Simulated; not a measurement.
# H4Cl4O6Mo2, PBE: a self-consistent calculation at fixed positions

Program: an electronic-structure code (development build), plane waves with its own PAW datasets. The cell comes from a database entry, at a slightly scaled volume.

## Input

Lengths are in Å, energies in eV and positions fractional. Keys for the starting density, mixing and convergence are left out.

```yaml
crystal:
  lattice:
    - [9.282424, 0.0, 0.0]
    - [0.0, 3.912094, 0.0]
    - [0.0, 0.0, 6.952264]
  atoms:
    - { symbol: H, position: [0.117324, 0.215257, 0.041424] }
    - { symbol: H, position: [0.382676, 0.784743, 0.541424] }
    - { symbol: H, position: [0.882676, 0.215257, 0.041424] }
    - { symbol: H, position: [0.617324, 0.784743, 0.541424] }
    - { symbol: Cl, position: [0.2487, 0.2325, 0.1954] }
    - { symbol: Cl, position: [0.2513, 0.7675, 0.6954] }
    - { symbol: Cl, position: [0.7513, 0.2325, 0.1954] }
    - { symbol: Cl, position: [0.7487, 0.7675, 0.6954] }
    - { symbol: O, position: [0.0, 0.748, 0.213] }
    - { symbol: O, position: [0.5, 0.252, 0.713] }
    - { symbol: O, position: [0.0, 0.274, 0.49] }
    - { symbol: O, position: [0.5, 0.726, 0.99] }
    - { symbol: O, position: [0.0, 0.256, 0.919] }
    - { symbol: O, position: [0.5, 0.744, 0.419] }
    - { symbol: Mo, position: [0.0, 0.3215, 0.25] }
    - { symbol: Mo, position: [0.5, 0.6785, 0.75] }
kpoints:
  mp_grid: { grid: [2, 5, 3], shift: [0.0, 0.0, 0.0] }
magnetization:
  spin_polarized: false
scf:
  occupations: { method: fermi_dirac }
  lower_state_search: "off"
hamiltonian:
  pseudopotentials: { kind: paw }
  xc: pbe
basis:
  ecutwfc: 420
```

## Result

- Free energy: -17694.9756 eV per cell, -1105.9360 eV per atom (its zero depends on the PAW datasets)
- Energy extrapolated to zero smearing: -17694.9718 eV per cell
- Valence electrons: 96
- k-points at the start of the run: 12
- Spin: not polarised

Electrons near each atom are the smooth valence density's integral over a sphere (radii in Å: H 0.66, Cl 1.28, O 0.95, Mo 1.40). The spheres may overlap, only waves up to 11 Å⁻¹ are summed, and the values aren't ionic charges.

| Atom | Electrons |
|---|---|
| H 1 | 0.66 |
| H 2 | 0.66 |
| H 3 | 0.66 |
| H 4 | 0.66 |
| Cl 5 | 6.25 |
| Cl 6 | 6.25 |
| Cl 7 | 6.25 |
| Cl 8 | 6.25 |
| O 9 | 5.79 |
| O 10 | 5.79 |
| O 11 | 5.69 |
| O 12 | 5.69 |
| O 13 | 5.50 |
| O 14 | 5.50 |
| Mo 15 | 14.17 |
| Mo 16 | 14.17 |

Long-wave Fourier components of the smooth valence density, as its integral over the cell times exp(-iG·r), in electrons:

| h k l | d, Å | Re | Im |
|---|---|---|---|
| 1 0 1 | 5.565 | 3.72 | -29.1 |
| 1 0 -1 | 5.565 | 3.72 | 29.1 |
| 2 0 0 | 4.641 | 32.2 | 0.00 |
| 0 1 0 | 3.912 | -7.63 | 0.00 |
| 1 1 0 | 3.605 | 0.00 | -27.6 |
| 1 -1 0 | 3.605 | 0.00 | 27.6 |
| 0 0 2 | 3.476 | -21.8 | -6.53 |
| 0 1 1 | 3.409 | -17.6 | -4.45 |
| 0 1 -1 | 3.409 | 17.6 | -4.45 |
| 1 1 1 | 3.200 | 1.37 | 6.97 |
| 1 1 -1 | 3.200 | 1.37 | -6.97 |
| 1 -1 1 | 3.200 | 1.37 | 6.97 |
| 1 -1 -1 | 3.200 | 1.37 | -6.97 |
| 2 1 0 | 2.991 | -9.83 | 0.00 |

This state isn't known to be the ground state.
